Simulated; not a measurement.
# CH3, a composed functional: a self-consistent calculation at fixed positions

Program: an electronic-structure code (development build), plane waves with its own PAW datasets. The system is an isolated atom, molecule or cluster in a periodic box.

## Input

Lengths are in Å, energies in eV and positions fractional. Keys for the starting density, mixing and convergence are left out.

```yaml
crystal:
  lattice:
    - [10.211266, 0.0, 0.0]
    - [0.0, 9.670737, 0.0]
    - [0.0, 0.0, 9.982799]
  atoms:
    - { symbol: C, position: [0.500415788, 0.504193191, 0.492366343], spin: 1.0 }
    - { symbol: H, position: [0.460981075, 0.458732953, 0.571082442] }
    - { symbol: H, position: [0.436721048, 0.553292638, 0.428917558] }
    - { symbol: H, position: [0.563278952, 0.446707362, 0.432061481] }
kpoints:
  mp_grid: { grid: [1, 1, 1], shift: [0, 0, 0] }
magnetization:
  spin_polarized: true
scf:
  occupations: { method: fermi_dirac }
hamiltonian:
  pseudopotentials: { kind: paw }
  xc: { exchange: pbe, correlation: pbe, exx: { coeff: 0.37 } }
basis:
  ecutwfc: 420
```

## Result

- Free energy: -297.2715 eV per cell, -74.3179 eV per atom (its zero depends on the PAW datasets)
- Valence electrons: 7
- k-points at the start of the run: 1
- Spin: collinear
- Total spin moment of the cell: about 1.0 μB

Electrons near each atom are the smooth valence density's integral over a sphere (radii in Å: C 1.06, H 0.66). The spheres may overlap, only waves up to 11 Å⁻¹ are summed, and the values aren't ionic charges. The spin moments are the program's own, from other spheres that don't overlap.

| Atom | Electrons | Spin moment, μB |
|---|---|---|
| C 1 | 4.44 | 0.14 |
| H 2 | 1.01 | 0.00 |
| H 3 | 0.96 | 0.00 |
| H 4 | 0.94 | 0.00 |

Long-wave Fourier components of the smooth valence density, as its integral over the cell times exp(-iG·r), in electrons:

| h k l | d, Å | Re | Im |
|---|---|---|---|
| 1 0 0 | 10.211 | -6.53 | -0.19 |
| 0 0 1 | 9.983 | -6.43 | -0.56 |
| 0 1 0 | 9.671 | -6.52 | -0.10 |
| 1 0 1 | 7.138 | 6.08 | 0.66 |
| 1 0 -1 | 7.138 | 5.94 | -0.33 |
| 1 1 0 | 7.022 | 6.24 | 0.28 |
| 1 -1 0 | 7.022 | 5.94 | 0.08 |
| 0 1 1 | 6.946 | 6.10 | 0.59 |
| 0 1 -1 | 6.946 | 5.91 | -0.42 |
| 1 1 1 | 5.743 | -5.91 | -0.79 |
| 1 1 -1 | 5.743 | -5.59 | 0.31 |
| 1 -1 1 | 5.743 | -5.46 | -0.42 |
| 1 -1 -1 | 5.743 | -5.50 | 0.28 |
| 2 0 0 | 5.106 | 5.30 | 0.35 |

This state isn't known to be the ground state.
